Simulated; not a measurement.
# Ge2Zn2Se8Au4, PBE: a self-consistent calculation at fixed positions

Program: an electronic-structure code (development build), plane waves with its own PAW datasets. The cell is a known structure type with other elements put in, then strained and with its atoms displaced. It was generated, and needn't be a real material.

## Input

Lengths are in Å, energies in eV and positions fractional. Keys for the starting density, mixing and convergence are left out.

```yaml
crystal:
  lattice:
    - [6.769911, 0.089407, 0.021948]
    - [0.093897, 6.987679, 0.001402]
    - [-0.076576, 0.000305, 8.441674]
  atoms:
    - { symbol: Ge, position: [0.808881, 0.322685, 0.014571] }
    - { symbol: Ge, position: [0.325056, 0.665793, 0.51487] }
    - { symbol: Zn, position: [0.321118, 0.205181, 0.750156] }
    - { symbol: Zn, position: [0.801639, 0.829878, 0.256041] }
    - { symbol: Se, position: [0.182473, 0.293599, 0.003622] }
    - { symbol: Se, position: [0.689058, 0.675346, 0.509726] }
    - { symbol: Se, position: [0.669624, 0.169886, 0.754583] }
    - { symbol: Se, position: [0.188766, 0.835689, 0.262899] }
    - { symbol: Se, position: [0.666673, 0.672023, 0.03743] }
    - { symbol: Se, position: [0.143972, 0.369842, 0.523416] }
    - { symbol: Se, position: [0.692878, 0.150457, 0.228166] }
    - { symbol: Se, position: [0.132538, 0.879221, 0.759182] }
    - { symbol: Au, position: [0.338868, 0.169308, 0.284276] }
    - { symbol: Au, position: [0.789144, 0.840112, 0.772078] }
    - { symbol: Au, position: [0.355611, 0.670998, 0.971104] }
    - { symbol: Au, position: [0.803631, 0.328891, 0.490345] }
kpoints:
  mp_grid: { grid: [3, 3, 2], shift: [0.5, 0.5, 0.0] }
magnetization:
  spin_polarized: false
scf:
  occupations: { method: fermi_dirac }
  lower_state_search: "off"
hamiltonian:
  pseudopotentials: { kind: paw }
  xc: pbe
basis:
  ecutwfc: 420
```

## Result

- Free energy: -111578.4406 eV per cell, -6973.6525 eV per atom (its zero depends on the PAW datasets)
- Energy extrapolated to zero smearing: -111578.3915 eV per cell
- Valence electrons: 256
- k-points at the start of the run: 10
- Spin: not polarised

Electrons near each atom are the smooth valence density's integral over a sphere (radii in Å: Ge 1.40, Zn 1.40, Se 1.40, Au 1.40). The spheres may overlap, only waves up to 11 Å⁻¹ are summed, and the values aren't ionic charges.

| Atom | Electrons |
|---|---|
| Ge 1 | 12.84 |
| Ge 2 | 12.74 |
| Zn 3 | 11.32 |
| Zn 4 | 11.37 |
| Se 5 | 14.98 |
| Se 6 | 15.11 |
| Se 7 | 15.13 |
| Se 8 | 14.97 |
| Se 9 | 15.42 |
| Se 10 | 15.20 |
| Se 11 | 15.23 |
| Se 12 | 15.06 |
| Au 13 | 17.83 |
| Au 14 | 17.99 |
| Au 15 | 17.93 |
| Au 16 | 17.94 |

Long-wave Fourier components of the smooth valence density, as its integral over the cell times exp(-iG·r), in electrons:

| h k l | d, Å | Re | Im |
|---|---|---|---|
| 0 0 1 | 8.442 | -0.08 | 1.83 |
| 0 1 0 | 6.986 | 3.84 | -2.71 |
| 1 0 0 | 6.768 | -6.75 | 9.10 |
| 0 1 1 | 5.383 | 0.25 | 4.65 |
| 0 1 -1 | 5.381 | 13.9 | 6.18 |
| 1 0 -1 | 5.296 | -5.34 | -7.60 |
| 1 0 1 | 5.266 | -10.9 | 4.48 |
| 1 1 0 | 4.927 | 0.92 | -3.74 |
| 1 -1 0 | 4.797 | 4.73 | 7.48 |
| 1 1 -1 | 4.263 | 14.2 | -4.53 |
| 1 1 1 | 4.248 | -3.32 | 1.58 |
| 0 0 2 | 4.221 | 1.97 | 2.91 |
| 1 -1 -1 | 4.179 | 17.7 | -3.19 |
| 1 -1 1 | 4.163 | 1.91 | 15.8 |

This state isn't known to be the ground state.
